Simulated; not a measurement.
# W2Fe2O8, PBE +U: a self-consistent calculation at fixed positions

Program: an electronic-structure code (development build), plane waves with its own PAW datasets. The cell matches entry 9000224 of the Crystallography Open Database, at 0.999 times its volume per atom.

## Input

Lengths are in Å, energies in eV and positions fractional. Keys for the starting density, mixing and convergence are left out.

```yaml
crystal:
  lattice:
    - [4.74787522, 0.0, 0.0]
    - [0.0, 5.71744132, 0.0]
    - [-0.0147434, 0.0, 4.96775682]
  atoms:
    - { symbol: W, position: [0.0, 0.1808, 0.25], spin: 1.0 }
    - { symbol: W, position: [0.0, 0.8192, 0.75], spin: -1.0 }
    - { symbol: Fe, position: [0.5, 0.3215, 0.75], spin: 4.0 }
    - { symbol: Fe, position: [0.5, 0.6785, 0.25], spin: -4.0 }
    - { symbol: O, position: [0.2158, 0.1068, 0.5833] }
    - { symbol: O, position: [0.7842, 0.1068, 0.9167] }
    - { symbol: O, position: [0.7842, 0.8932, 0.4167] }
    - { symbol: O, position: [0.2158, 0.8932, 0.0833] }
    - { symbol: O, position: [0.2623, 0.385, 0.0912] }
    - { symbol: O, position: [0.7377, 0.385, 0.4088] }
    - { symbol: O, position: [0.7377, 0.615, 0.9088] }
    - { symbol: O, position: [0.2623, 0.615, 0.5912] }
kpoints:
  mp_grid: { grid: [4, 3, 4], shift: [0.0, 0.0, 0.0] }
magnetization:
  spin_polarized: true
scf:
  occupations: { method: fermi_dirac }
hamiltonian:
  pseudopotentials: { kind: paw }
  xc: pbe
  hubbard:
    projectors: all-electron-ortho-atomic
    sites:
      - { species: Fe, l: d, u_eff: 5.34 }
      - { species: W, l: d, u_eff: 2.08 }
      - { species: O, l: p, u_eff: 4.99 }
basis:
  ecutwfc: 420
```

## Result

- Free energy: -34247.0591 eV per cell, -2853.9216 eV per atom (its zero depends on the PAW datasets)
- Energy extrapolated to zero smearing: -34247.0588 eV per cell
- Valence electrons: 108
- k-points at the start of the run: 26 (the crystal's symmetry wasn't imposed)
- Spin: collinear
- Total spin moment of the cell: about 0.0 μB

Electrons near each atom are the smooth valence density's integral over a sphere (radii in Å: W 1.40, Fe 1.40, O 0.95). The spheres may overlap, only waves up to 11 Å⁻¹ are summed, and the values aren't ionic charges. The spin moments are the program's own, from other spheres that don't overlap.

| Atom | Electrons | Spin moment, μB |
|---|---|---|
| W 1 | 12.81 | 0.01 |
| W 2 | 12.81 | -0.01 |
| Fe 3 | 15.51 | 3.40 |
| Fe 4 | 15.51 | -3.40 |
| O 5 | 5.82 | 0.00 |
| O 6 | 5.83 | 0.00 |
| O 7 | 5.83 | 0.00 |
| O 8 | 5.82 | 0.00 |
| O 9 | 5.79 | 0.00 |
| O 10 | 5.78 | 0.01 |
| O 11 | 5.78 | -0.01 |
| O 12 | 5.79 | 0.00 |

Long-wave Fourier components of the smooth valence density, as the integral over the cell of the density times exp(-iG·r), in electrons:

| h k l | d, Å | Re | Im |
|---|---|---|---|
| 0 1 0 | 5.717 | -2.27 | 0.00 |
| 1 0 0 | 4.748 | -3.97 | -0.01 |
| 0 1 1 | 3.750 | 5.93 | 0.00 |
| 0 1 -1 | 3.750 | -5.93 | 0.00 |
| 1 1 0 | 3.653 | 22.2 | -0.06 |
| 1 -1 0 | 3.653 | 22.2 | -0.06 |
| 1 1 -1 | 2.946 | 30.3 | 0.04 |
| 1 -1 -1 | 2.946 | -30.3 | -0.04 |
| 1 1 1 | 2.940 | -31.2 | -0.04 |
| 1 -1 1 | 2.940 | 31.2 | 0.04 |
| 0 2 0 | 2.859 | -16.1 | 0.00 |
| 0 0 2 | 2.484 | -16.8 | 0.01 |
| 0 2 1 | 2.478 | -8.16 | 0.00 |
| 0 2 -1 | 2.478 | 8.16 | 0.00 |

This state isn't known to be the ground state.
